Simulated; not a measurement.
# Te8Cd2Al4, r2SCAN: a self-consistent calculation at fixed positions

Program: an electronic-structure code (development build), plane waves with its own PAW datasets. The cell is a slab in vacuum. It was generated, and needn't be a real material.

## Input

Lengths are in Å, energies in eV and positions fractional. Keys for the starting density, mixing and convergence are left out.

```yaml
crystal:
  lattice:
    - [7.460598, 0.0, 0.0]
    - [-2.42866, -5.525965, 0.0]
    - [0.0, 0.0, 27.18613668]
  atoms:
    - { symbol: Te, position: [0.125164, 0.309367, 0.48847093] }
    - { symbol: Te, position: [0.51777, 0.516953, 0.68734064] }
    - { symbol: Te, position: [0.323884, 0.412255, 0.33849871] }
    - { symbol: Te, position: [0.719114, 0.603873, 0.53797371] }
    - { symbol: Te, position: [0.91982, 0.697681, 0.38832033] }
    - { symbol: Te, position: [0.313836, 0.907051, 0.58674456] }
    - { symbol: Te, position: [0.510724, 0.007428, 0.43879878] }
    - { symbol: Te, position: [0.90766, 0.206146, 0.63919128] }
    - { symbol: Cd, position: [0.21739, 0.111816, 0.41555949] }
    - { symbol: Cd, position: [0.615016, 0.306432, 0.6113137] }
    - { symbol: Al, position: [0.618246, 0.81373, 0.36373057] }
    - { symbol: Al, position: [0.010369, 0.001893, 0.56246627] }
    - { symbol: Al, position: [0.02382, 0.511898, 0.31265936] }
    - { symbol: Al, position: [0.418555, 0.70774, 0.51515046] }
kpoints:
  mp_grid: { grid: [3, 3, 1], shift: [0.0, 0.0, 0.0] }
magnetization:
  spin_polarized: false
scf:
  occupations: { method: fermi_dirac, width: 0.0708 }
  lower_state_search: "off"
hamiltonian:
  pseudopotentials: { kind: paw }
  xc: r2scan
efield:
  axis: 3
  dipole_correction: true
  amplitude: 0.232
basis:
  ecutwfc: 500
```

## Result

- Free energy: -74656.6839 eV per cell, -5332.6203 eV per atom (its zero depends on the PAW datasets)
- Energy extrapolated to zero smearing: -74656.6001 eV per cell
- Valence electrons: 180
- k-points at the start of the run: 5
- Spin: not polarised

Electrons near each atom are the smooth valence density's integral over a sphere (radii in Å: Te 1.40, Cd 1.40, Al 1.40). The spheres may overlap, only waves up to 11 Å⁻¹ are summed, and the values aren't ionic charges.

| Atom | Electrons |
|---|---|
| Te 1 | 14.29 |
| Te 2 | 13.93 |
| Te 3 | 14.24 |
| Te 4 | 14.27 |
| Te 5 | 14.20 |
| Te 6 | 14.25 |
| Te 7 | 14.25 |
| Te 8 | 14.08 |
| Cd 9 | 19.00 |
| Cd 10 | 19.01 |
| Al 11 | 1.85 |
| Al 12 | 2.03 |
| Al 13 | 1.81 |
| Al 14 | 2.06 |

Long-wave Fourier components of the smooth valence density, as the integral over the cell of the density times exp(-iG·r), in electrons:

| h k l | d, Å | Re | Im |
|---|---|---|---|
| 0 0 1 | 27.186 | -137 | 7.15 |
| 0 0 2 | 13.593 | 44.6 | -4.90 |
| 0 0 3 | 9.062 | 29.2 | -4.73 |
| 1 0 0 | 6.830 | -17.7 | -10.5 |
| 0 0 4 | 6.796 | -47.9 | 11.4 |
| 1 0 1 | 6.624 | -16.9 | -7.14 |
| 1 0 -1 | 6.624 | 35.8 | 25.2 |
| 1 0 2 | 6.103 | 39.6 | 11.7 |
| 1 0 -2 | 6.103 | -29.0 | -24.0 |
| 0 1 0 | 5.526 | -9.08 | -27.8 |
| 1 -1 0 | 5.516 | 21.5 | -20.8 |
| 1 0 3 | 5.454 | -32.1 | -3.74 |
| 1 0 -3 | 5.454 | 12.3 | 12.3 |
| 0 0 5 | 5.437 | 29.2 | -9.76 |

This state isn't known to be the ground state.
